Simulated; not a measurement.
# Bi4MnS7, PBE: a self-consistent calculation at fixed positions

Program: an electronic-structure code (development build), plane waves with its own PAW datasets. The cell is strained, with displaced atoms. It was generated, and needn't be a real material.

## Input

Lengths are in Å, energies in eV and positions fractional. Keys for the starting density, mixing and convergence are left out.

```yaml
crystal:
  lattice:
    - [0.003232, 3.948571, -0.001341]
    - [6.419854, -1.969028, -0.016403]
    - [3.026392, 0.006318, -11.412494]
  atoms:
    - { symbol: Bi, position: [0.07548, 0.241935, 0.07135] }
    - { symbol: Bi, position: [0.895638, 0.785765, 0.92223] }
    - { symbol: Bi, position: [0.312593, 0.641402, 0.322443] }
    - { symbol: Bi, position: [0.670768, 0.357661, 0.666951] }
    - { symbol: Mn, position: [0.017369, 0.014549, 0.505412] }
    - { symbol: S, position: [0.976071, 0.928013, 0.30748] }
    - { symbol: S, position: [0.047439, 0.075786, 0.705988] }
    - { symbol: S, position: [0.261305, 0.50981, 0.86938] }
    - { symbol: S, position: [0.766408, 0.500691, 0.137044] }
    - { symbol: S, position: [0.396955, 0.721592, 0.537108] }
    - { symbol: S, position: [0.650924, 0.300224, 0.452913] }
    - { symbol: S, position: [0.520192, 0.020421, 0.99098] }
kpoints:
  mp_grid: { grid: [5, 3, 2], shift: [0.5, 0.5, 0.0] }
magnetization:
  spin_polarized: false
scf:
  occupations: { method: fermi_dirac, width: 0.0491 }
  lower_state_search: "off"
hamiltonian:
  pseudopotentials: { kind: paw }
  xc: pbe
basis:
  ecutwfc: 420
```

## Result

- Free energy: -59801.2304 eV per cell, -4983.4359 eV per atom (its zero depends on the PAW datasets)
- Energy extrapolated to zero smearing: -59801.1800 eV per cell
- Valence electrons: 117
- k-points at the start of the run: 16
- Spin: not polarised

Electrons near each atom are the smooth valence density's integral over a sphere (radii in Å: Bi 1.40, Mn 1.40, S 1.32). The spheres may overlap, only waves up to 11 Å⁻¹ are summed, and the values aren't ionic charges.

| Atom | Electrons |
|---|---|
| Bi 1 | 12.75 |
| Bi 2 | 12.70 |
| Bi 3 | 12.64 |
| Bi 4 | 12.66 |
| Mn 5 | 14.07 |
| S 6 | 5.29 |
| S 7 | 5.36 |
| S 8 | 5.29 |
| S 9 | 5.28 |
| S 10 | 5.20 |
| S 11 | 5.23 |
| S 12 | 5.37 |

Long-wave Fourier components of the smooth valence density, as its integral over the cell times exp(-iG·r), in electrons:

| h k l | d, Å | Re | Im |
|---|---|---|---|
| 0 0 1 | 11.404 | -3.84 | 0.52 |
| 0 1 0 | 6.203 | 2.65 | -1.80 |
| 0 1 1 | 6.159 | 2.24 | 2.99 |
| 0 0 2 | 5.702 | 18.4 | 0.52 |
| 0 1 -1 | 4.939 | -12.2 | -1.75 |
| 0 1 2 | 4.873 | -11.1 | -1.00 |
| 0 0 3 | 3.801 | 9.07 | 3.06 |
| 1 0 0 | 3.764 | 18.0 | 0.41 |
| 1 -1 0 | 3.761 | 14.9 | 1.46 |
| 0 1 -2 | 3.743 | 43.5 | -4.00 |
| 0 1 3 | 3.695 | -33.8 | 0.46 |
| 1 0 1 | 3.662 | -5.96 | 0.78 |
| 1 -1 -1 | 3.658 | -12.4 | -0.20 |
| 1 0 -1 | 3.493 | 16.4 | 2.89 |

This state isn't known to be the ground state.
